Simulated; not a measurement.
# Br6GeCs2, a composed functional: a self-consistent calculation at fixed positions

Program: an electronic-structure code (development build), plane waves with its own PAW datasets. The cell is a known structure type with other elements put in, then strained and with its atoms displaced. It was generated, and needn't be a real material.

## Input

Lengths are in Å, energies in eV and positions fractional. Keys for the starting density, mixing and convergence are left out.

```yaml
crystal:
  lattice:
    - [0.080133, 5.321631, 5.305829]
    - [5.469666, -0.029069, 5.415031]
    - [5.502687, 5.463854, -0.06209]
  atoms:
    - { symbol: Br, position: [0.757679, 0.25148, 0.23772] }
    - { symbol: Br, position: [0.254948, 0.75642, 0.243093] }
    - { symbol: Br, position: [0.236969, 0.756456, 0.758954] }
    - { symbol: Br, position: [0.764569, 0.23535, 0.758288] }
    - { symbol: Br, position: [0.237894, 0.24903, 0.759934] }
    - { symbol: Br, position: [0.757108, 0.762064, 0.237488] }
    - { symbol: Ge, position: [0.015315, 0.984479, 0.016684] }
    - { symbol: Cs, position: [0.247429, 0.246923, 0.250682] }
    - { symbol: Cs, position: [0.74176, 0.749147, 0.74327] }
kpoints:
  mp_grid: { grid: [3, 3, 3], shift: [0.0, 0.5, 0.0] }
magnetization:
  spin_polarized: false
scf:
  occupations: { method: fermi_dirac, width: 0.0889 }
  lower_state_search: "off"
hamiltonian:
  pseudopotentials: { kind: paw }
  xc:
    exchange: { pbe: { weight: 1.0, kappa: 0.708, mu: 0.1218 } }
    correlation: pbesol
basis:
  ecutwfc: 420
```

## Result

- Free energy: -31838.1497 eV per cell, -3537.5722 eV per atom (its zero depends on the PAW datasets)
- Energy extrapolated to zero smearing: -31838.1328 eV per cell
- Valence electrons: 74
- k-points at the start of the run: 14
- Spin: not polarised

Electrons near each atom are the smooth valence density's integral over a sphere (radii in Å: Br 1.40, Ge 1.40, Cs 1.40). The spheres may overlap, only waves up to 11 Å⁻¹ are summed, and the values aren't ionic charges.

| Atom | Electrons |
|---|---|
| Br 1 | 6.00 |
| Br 2 | 6.02 |
| Br 3 | 6.00 |
| Br 4 | 5.98 |
| Br 5 | 6.00 |
| Br 6 | 6.01 |
| Ge 7 | 12.58 |
| Cs 8 | 6.67 |
| Cs 9 | 6.67 |

Long-wave Fourier components of the smooth valence density, as its integral over the cell times exp(-iG·r), in electrons:

| h k l | d, Å | Re | Im |
|---|---|---|---|
| 0 0 1 | 6.343 | 14.2 | -1.20 |
| 0 1 0 | 6.293 | 13.9 | 1.11 |
| 1 1 1 | 6.246 | 13.5 | -1.19 |
| 1 0 0 | 6.124 | 13.9 | -1.12 |
| 0 1 1 | 5.445 | 10.4 | -0.38 |
| 1 0 1 | 5.404 | 10.2 | -1.82 |
| 1 1 0 | 5.389 | 10.4 | -0.81 |
| 0 1 -1 | 3.878 | 11.2 | 1.93 |
| 1 1 2 | 3.877 | 11.1 | -1.24 |
| 1 2 1 | 3.848 | 11.2 | 1.08 |
| 1 0 -1 | 3.813 | 11.4 | -0.34 |
| 1 -1 0 | 3.796 | 11.1 | -1.11 |
| 2 1 1 | 3.757 | 10.9 | -0.34 |
| 1 0 2 | 3.306 | 10.1 | -2.85 |

This state isn't known to be the ground state.
